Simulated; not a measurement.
# Ba2H2Si2Ga2Ge, a composed functional: a self-consistent calculation at fixed positions

Program: an electronic-structure code (development build), plane waves with its own PAW datasets. The cell is a crystal's, with a point defect. It was generated, and needn't be a real material.

## Input

Lengths are in Å, energies in eV and positions fractional. Keys for the starting density, mixing and convergence are left out.

```yaml
crystal:
  lattice:
    - [6.664402, 3.915676, -0.108248]
    - [-2.137923, 3.770973, -0.024795]
    - [-0.051124, -0.064596, 5.594423]
  atoms:
    - { symbol: Ba, position: [0.987101, 0.007949, 0.007289] }
    - { symbol: Ba, position: [0.489491, 0.511366, 0.002873] }
    - { symbol: H, position: [0.326687, 0.00718, 0.863832] }
    - { symbol: H, position: [0.832415, 0.509329, 0.876326] }
    - { symbol: Si, position: [0.166762, 0.499801, 0.450003] }
    - { symbol: Si, position: [0.660692, 0.016633, 0.457483] }
    - { symbol: Ga, position: [0.335672, 0.995945, 0.545616] }
    - { symbol: Ga, position: [0.827606, 0.484518, 0.539613] }
    - { symbol: Ge, position: [0.653569, 0.010478, 0.789179] }
kpoints:
  mp_grid: { grid: [3, 4, 3], shift: [0.0, 0.0, 0.0] }
magnetization:
  spin_polarized: false
scf:
  occupations: { method: fermi_dirac }
  lower_state_search: "off"
hamiltonian:
  pseudopotentials: { kind: paw }
  xc: { exchange: r2scan, correlation: pbesol }
total_charge: 2
basis:
  ecutwfc: 500
```

## Result

- Free energy: -25178.2129 eV per cell, -2797.5792 eV per atom (its zero depends on the PAW datasets)
- Energy extrapolated to zero smearing: -25178.1840 eV per cell
- Valence electrons: 68
- k-points at the start of the run: 19
- Spin: not polarised

Electrons near each atom are the smooth valence density's integral over a sphere (radii in Å: Ba 1.40, H 0.66, Si 1.40, Ga 1.40, Ge 1.40). The spheres may overlap, only waves up to 11 Å⁻¹ are summed, and the values aren't ionic charges.

| Atom | Electrons |
|---|---|
| Ba 1 | 7.30 |
| Ba 2 | 7.36 |
| H 3 | 0.65 |
| H 4 | 0.63 |
| Si 5 | 2.96 |
| Si 6 | 3.96 |
| Ga 7 | 11.96 |
| Ga 8 | 11.88 |
| Ge 9 | 13.52 |

Long-wave Fourier components of the smooth valence density, as its integral over the cell times exp(-iG·r), in electrons:

| h k l | d, Å | Re | Im |
|---|---|---|---|
| 1 0 0 | 7.726 | -8.06 | 11.0 |
| 0 0 1 | 5.593 | -9.15 | 17.3 |
| 1 0 -1 | 4.591 | 7.96 | 9.24 |
| 1 0 1 | 4.472 | -10.2 | -4.73 |
| 0 1 0 | 4.334 | 11.5 | -1.64 |
| 2 0 0 | 3.863 | -7.38 | 6.58 |
| 1 1 0 | 3.805 | -7.40 | -6.79 |
| 1 -1 0 | 3.756 | -11.0 | -5.59 |
| 0 1 -1 | 3.444 | 1.76 | -9.73 |
| 0 1 1 | 3.408 | 3.30 | 11.2 |
| 2 0 -1 | 3.220 | 13.5 | -7.13 |
| 1 1 -1 | 3.180 | 17.0 | 23.1 |
| 2 0 1 | 3.138 | 19.5 | -20.1 |
| 1 -1 -1 | 3.124 | 18.1 | 24.1 |

This state isn't known to be the ground state.
